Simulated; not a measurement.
# Br4Zn8N4, r2SCAN: a self-consistent calculation at fixed positions

Program: an electronic-structure code (development build), plane waves with its own PAW datasets. The cell is strained, with displaced atoms. It was generated, and needn't be a real material.

## Input

Lengths are in Å, energies in eV and positions fractional. Keys for the starting density, mixing and convergence are left out.

```yaml
crystal:
  lattice:
    - [6.235163, 0.008721, -0.006283]
    - [0.010722, 7.750382, -0.050412]
    - [-0.006154, -0.040159, 6.073114]
  atoms:
    - { symbol: Br, position: [0.422442, 0.404026, 0.388684] }
    - { symbol: Br, position: [0.602167, 0.646308, 0.888896] }
    - { symbol: Br, position: [0.10158, 0.897657, 0.855449] }
    - { symbol: Br, position: [0.888908, 0.123977, 0.359666] }
    - { symbol: Zn, position: [0.637154, 0.681121, 0.380919] }
    - { symbol: Zn, position: [0.334881, 0.304407, 0.838688] }
    - { symbol: Zn, position: [0.866482, 0.200978, 0.860451] }
    - { symbol: Zn, position: [0.086095, 0.803404, 0.328781] }
    - { symbol: Zn, position: [0.487148, 0.950302, 0.628677] }
    - { symbol: Zn, position: [0.527126, 0.042252, 0.127233] }
    - { symbol: Zn, position: [0.020207, 0.478442, 0.143375] }
    - { symbol: Zn, position: [0.029494, 0.541813, 0.662263] }
    - { symbol: "N", position: [0.402995, 0.866703, 0.412324] }
    - { symbol: "N", position: [0.58706, 0.128092, 0.916791] }
    - { symbol: "N", position: [0.087086, 0.378133, 0.82337] }
    - { symbol: "N", position: [0.913914, 0.612127, 0.377984] }
kpoints:
  mp_grid: { grid: [3, 3, 3], shift: [0.0, 0.5, 0.5] }
magnetization:
  spin_polarized: false
scf:
  occupations: { method: fermi_dirac }
  lower_state_search: "off"
hamiltonian:
  pseudopotentials: { kind: paw }
  xc: r2scan
basis:
  ecutwfc: 500
```

## Result

- Free energy: -39316.7376 eV per cell, -2457.2961 eV per atom (its zero depends on the PAW datasets)
- Energy extrapolated to zero smearing: -39316.7376 eV per cell
- Valence electrons: 144
- k-points at the start of the run: 14
- Spin: not polarised

Electrons near each atom are the smooth valence density's integral over a sphere (radii in Å: Br 1.40, Zn 1.40, N 1.02). The spheres may overlap, only waves up to 11 Å⁻¹ are summed, and the values aren't ionic charges.

| Atom | Electrons |
|---|---|
| Br 1 | 6.14 |
| Br 2 | 6.11 |
| Br 3 | 6.10 |
| Br 4 | 6.12 |
| Zn 5 | 11.69 |
| Zn 6 | 11.92 |
| Zn 7 | 11.54 |
| Zn 8 | 11.43 |
| Zn 9 | 12.26 |
| Zn 10 | 12.40 |
| Zn 11 | 11.38 |
| Zn 12 | 12.13 |
| N 13 | 5.09 |
| N 14 | 5.26 |
| N 15 | 5.29 |
| N 16 | 5.08 |

Long-wave Fourier components of the smooth valence density, as its integral over the cell times exp(-iG·r), in electrons:

| h k l | d, Å | Re | Im |
|---|---|---|---|
| 0 1 0 | 7.750 | -1.84 | 2.12 |
| 1 0 0 | 6.235 | 3.22 | -0.24 |
| 0 0 1 | 6.073 | -0.69 | 2.30 |
| 1 1 0 | 4.865 | -29.3 | 4.23 |
| 1 -1 0 | 4.851 | -26.8 | 3.80 |
| 0 1 -1 | 4.811 | -18.4 | -27.9 |
| 0 1 1 | 4.750 | 24.2 | -28.8 |
| 1 0 -1 | 4.355 | -4.59 | 1.36 |
| 1 0 1 | 4.346 | 9.25 | 0.17 |
| 0 2 0 | 3.875 | 6.32 | -2.54 |
| 1 1 -1 | 3.815 | -0.39 | 12.5 |
| 1 -1 1 | 3.803 | -14.6 | 5.11 |
| 1 1 1 | 3.779 | -0.23 | 3.90 |
| 1 -1 -1 | 3.778 | 6.80 | 5.99 |

This state isn't known to be the ground state.
